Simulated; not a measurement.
# Au2K2Se2IPEu2, PBE: a self-consistent calculation at fixed positions

Program: an electronic-structure code (development build), plane waves with its own PAW datasets. The cell is a stack of two films. It was generated, and needn't be a real material.

## Input

Lengths are in Å, energies in eV and positions fractional. Keys for the starting density, mixing and convergence are left out.

```yaml
crystal:
  lattice:
    - [4.38198, -0.096077, 0.112276]
    - [2.107782, 3.648815, 0.052268]
    - [0.442954, -0.017632, 17.173745]
  atoms:
    - { symbol: Au, position: [0.279681, 0.480919, 0.1964] }
    - { symbol: Au, position: [0.631125, 0.78537, 0.471779] }
    - { symbol: K, position: [0.919194, 0.117179, 0.065269] }
    - { symbol: K, position: [0.965445, 0.133331, 0.336699] }
    - { symbol: Se, position: [0.28537, 0.415092, 0.476302] }
    - { symbol: Se, position: [0.57902, 0.793846, 0.208682] }
    - { symbol: I, position: [0.74703, 0.706778, 0.932994] }
    - { symbol: P, position: [0.436523, 0.386126, 0.718712] }
    - { symbol: Eu, position: [0.050896, 0.079833, 0.800434], spin: 7.0 }
    - { symbol: Eu, position: [0.770683, 0.714525, 0.629299], spin: 7.0 }
kpoints:
  mp_grid: { grid: [5, 5, 1], shift: [0.5, 0.5, 0.5] }
magnetization:
  spin_polarized: true
scf:
  occupations: { method: methfessel_paxton, width: 0.1343 }
hamiltonian:
  pseudopotentials: { kind: paw }
  xc: pbe
basis:
  ecutwfc: 420
```

## Result

- Free energy: -66122.4287 eV per cell, -6612.2429 eV per atom (its zero depends on the PAW datasets)
- Energy extrapolated to zero smearing: -66122.4421 eV per cell
- Valence electrons: 144
- k-points at the start of the run: 13
- Spin: collinear
- Total spin moment of the cell: about 13.9 μB

Electrons near each atom are the smooth valence density's integral over a sphere (radii in Å: Au 1.40, K 1.40, Se 1.40, I 1.40, P 1.39, Eu 1.40). The spheres may overlap, only waves up to 11 Å⁻¹ are summed, and the values aren't ionic charges. The spin moments are the program's own, from other spheres that don't overlap.

| Atom | Electrons | Spin moment, μB |
|---|---|---|
| Au 1 | 18.04 | 0.00 |
| Au 2 | 18.06 | 0.00 |
| K 3 | 7.87 | 0.00 |
| K 4 | 7.87 | 0.00 |
| Se 5 | 15.24 | 0.00 |
| Se 6 | 15.30 | 0.00 |
| I 7 | 15.18 | -0.01 |
| P 8 | 4.61 | -0.11 |
| Eu 9 | 14.84 | 6.68 |
| Eu 10 | 14.86 | 6.69 |

Long-wave Fourier components of the smooth valence density, as its integral over the cell times exp(-iG·r), in electrons:

| h k l | d, Å | Re | Im |
|---|---|---|---|
| 0 0 1 | 17.157 | -12.3 | -10.1 |
| 0 0 2 | 8.578 | -1.25 | -3.02 |
| 0 0 3 | 5.719 | -35.3 | 8.39 |
| 0 0 4 | 4.289 | 20.0 | 35.7 |
| 1 0 0 | 3.840 | -4.87 | 13.6 |
| 1 0 1 | 3.784 | -0.80 | 19.9 |
| 1 0 -1 | 3.711 | 26.1 | -13.4 |
| 0 1 0 | 3.694 | -7.21 | 24.2 |
| 1 1 0 | 3.693 | -26.4 | -5.44 |
| 1 1 1 | 3.643 | 24.8 | -8.13 |
| 0 1 -1 | 3.612 | 7.91 | -14.0 |
| 0 1 1 | 3.611 | 8.24 | 5.35 |
| 1 1 -1 | 3.579 | 6.66 | -6.65 |
| 1 0 2 | 3.565 | -5.84 | 25.3 |

This state isn't known to be the ground state.
